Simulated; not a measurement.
# Cu4Rb4O4, PBE: a self-consistent calculation at fixed positions

Program: an electronic-structure code (development build), plane waves with its own PAW datasets. The cell is disordered. It was generated, and needn't be a real material.

## Input

Lengths are in Å, energies in eV and positions fractional. Keys for the starting density, mixing and convergence are left out.

```yaml
crystal:
  lattice:
    - [6.282581, 0.890771, 0.805298]
    - [0.991859, 6.870966, 0.386144]
    - [-0.376227, 1.041014, 6.422189]
  atoms:
    - { symbol: Cu, position: [0.230314, 0.446944, 0.448922] }
    - { symbol: Cu, position: [0.926111, 0.14846, 0.32031] }
    - { symbol: Cu, position: [0.233614, 0.467347, 0.026355] }
    - { symbol: Cu, position: [0.66938, 0.923813, 0.417855] }
    - { symbol: Rb, position: [0.917333, 0.303835, 0.85546] }
    - { symbol: Rb, position: [0.552941, 0.651217, 0.166213] }
    - { symbol: Rb, position: [0.168647, 0.824228, 0.657067] }
    - { symbol: Rb, position: [0.487634, 0.118067, 0.796988] }
    - { symbol: O, position: [0.907314, 0.633497, 0.526007] }
    - { symbol: O, position: [0.52706, 0.537199, 0.591562] }
    - { symbol: O, position: [0.740362, 0.368402, 0.4896] }
    - { symbol: O, position: [0.969709, 0.452747, 0.255213] }
kpoints:
  mp_grid: { grid: [3, 3, 3], shift: [0.0, 0.0, 0.0] }
magnetization:
  spin_polarized: false
scf:
  occupations: { method: fermi_dirac }
  lower_state_search: "off"
hamiltonian:
  pseudopotentials: { kind: paw }
  xc: pbe
basis:
  ecutwfc: 420
```

## Result

- Free energy: -41826.8454 eV per cell, -3485.5705 eV per atom (its zero depends on the PAW datasets)
- Energy extrapolated to zero smearing: -41826.7496 eV per cell
- Valence electrons: 136
- k-points at the start of the run: 14
- Spin: not polarised

Electrons near each atom are the smooth valence density's integral over a sphere (radii in Å: Cu 1.40, Rb 1.40, O 0.95). The spheres may overlap, only waves up to 11 Å⁻¹ are summed, and the values aren't ionic charges.

| Atom | Electrons |
|---|---|
| Cu 1 | 18.19 |
| Cu 2 | 18.30 |
| Cu 3 | 18.24 |
| Cu 4 | 18.17 |
| Rb 5 | 7.53 |
| Rb 6 | 7.53 |
| Rb 7 | 7.53 |
| Rb 8 | 7.50 |
| O 9 | 5.43 |
| O 10 | 5.40 |
| O 11 | 5.42 |
| O 12 | 5.43 |

Long-wave Fourier components of the smooth valence density, as the integral over the cell of the density times exp(-iG·r), in electrons:

| h k l | d, Å | Re | Im |
|---|---|---|---|
| 0 1 0 | 6.547 | -24.8 | -15.2 |
| 0 0 1 | 6.376 | -32.6 | -23.1 |
| 1 0 0 | 6.128 | 11.5 | -1.74 |
| 1 1 0 | 5.246 | -8.26 | 18.5 |
| 0 1 1 | 5.067 | -15.8 | -4.36 |
| 1 0 1 | 4.494 | 8.11 | -31.9 |
| 1 1 1 | 4.461 | 0.86 | -2.48 |
| 1 0 -1 | 4.346 | -12.9 | -8.03 |
| 0 1 -1 | 4.192 | -4.11 | -6.00 |
| 1 -1 0 | 3.966 | -3.47 | 54.1 |
| 1 1 -1 | 3.736 | 2.15 | -7.05 |
| 1 -1 -1 | 3.515 | -38.3 | 1.60 |
| 1 2 0 | 3.284 | 2.31 | -22.7 |
| 0 2 0 | 3.274 | 29.6 | 11.1 |

This state isn't known to be the ground state.
